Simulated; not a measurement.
# F6CdTi, PBE: a self-consistent calculation at fixed positions

Program: an electronic-structure code (development build), plane waves with its own PAW datasets. The cell is strained, with displaced atoms. It was generated, and needn't be a real material.

## Input

Lengths are in Å, energies in eV and positions fractional. Keys for the starting density, mixing and convergence are left out.

```yaml
crystal:
  lattice:
    - [5.316143, 0.053224, -0.007547]
    - [-2.611978, 4.729648, 0.198961]
    - [-2.649367, 1.7577, 4.60733]
  atoms:
    - { symbol: F, position: [0.41183, 0.963223, 0.229244] }
    - { symbol: F, position: [0.082747, 0.222813, 0.220545] }
    - { symbol: F, position: [0.806304, 0.64059, 0.204343] }
    - { symbol: F, position: [0.622803, 0.024834, 0.771717] }
    - { symbol: F, position: [0.979122, 0.809143, 0.796035] }
    - { symbol: F, position: [0.211819, 0.353501, 0.836688] }
    - { symbol: Cd, position: [0.003311, 0.03058, 0.979495] }
    - { symbol: Ti, position: [0.513092, 0.529595, 0.481059] }
kpoints:
  mp_grid: { grid: [4, 4, 4], shift: [0.5, 0.5, 0.0] }
magnetization:
  spin_polarized: false
scf:
  occupations: { method: fermi_dirac }
  lower_state_search: "off"
hamiltonian:
  pseudopotentials: { kind: paw }
  xc: pbe
basis:
  ecutwfc: 420
```

## Result

- Free energy: -15594.9508 eV per cell, -1949.3688 eV per atom (its zero depends on the PAW datasets)
- Energy extrapolated to zero smearing: -15594.8275 eV per cell
- Valence electrons: 74
- k-points at the start of the run: 32
- Spin: not polarised

Electrons near each atom are the smooth valence density's integral over a sphere (radii in Å: F 0.96, Cd 1.40, Ti 1.40). The spheres may overlap, only waves up to 11 Å⁻¹ are summed, and the values aren't ionic charges.

| Atom | Electrons |
|---|---|
| F 1 | 6.67 |
| F 2 | 6.71 |
| F 3 | 6.73 |
| F 4 | 6.79 |
| F 5 | 6.72 |
| F 6 | 7.10 |
| Cd 7 | 21.70 |
| Ti 8 | 10.08 |

Long-wave Fourier components of the smooth valence density, as the integral over the cell of the density times exp(-iG·r), in electrons:

| h k l | d, Å | Re | Im |
|---|---|---|---|
| 0 0 1 | 4.527 | 16.9 | 0.17 |
| 1 0 0 | 4.475 | 12.9 | -1.04 |
| 1 -1 -1 | 4.415 | 15.2 | 1.28 |
| 0 1 0 | 4.364 | 15.1 | -1.39 |
| 0 1 1 | 4.053 | 22.8 | -0.33 |
| 1 0 -1 | 3.785 | 26.3 | -6.11 |
| 1 -1 0 | 3.731 | 25.7 | 3.82 |
| 1 0 1 | 2.799 | 21.3 | 0.77 |
| 1 -1 -2 | 2.791 | 22.6 | -3.15 |
| 1 1 0 | 2.741 | 1.70 | -3.38 |
| 1 -2 -1 | 2.694 | 5.96 | 3.07 |
| 2 -1 -1 | 2.658 | 7.54 | 2.69 |
| 0 1 -1 | 2.656 | 17.6 | -7.85 |
| 0 1 2 | 2.448 | -0.38 | -0.79 |

This state isn't known to be the ground state.
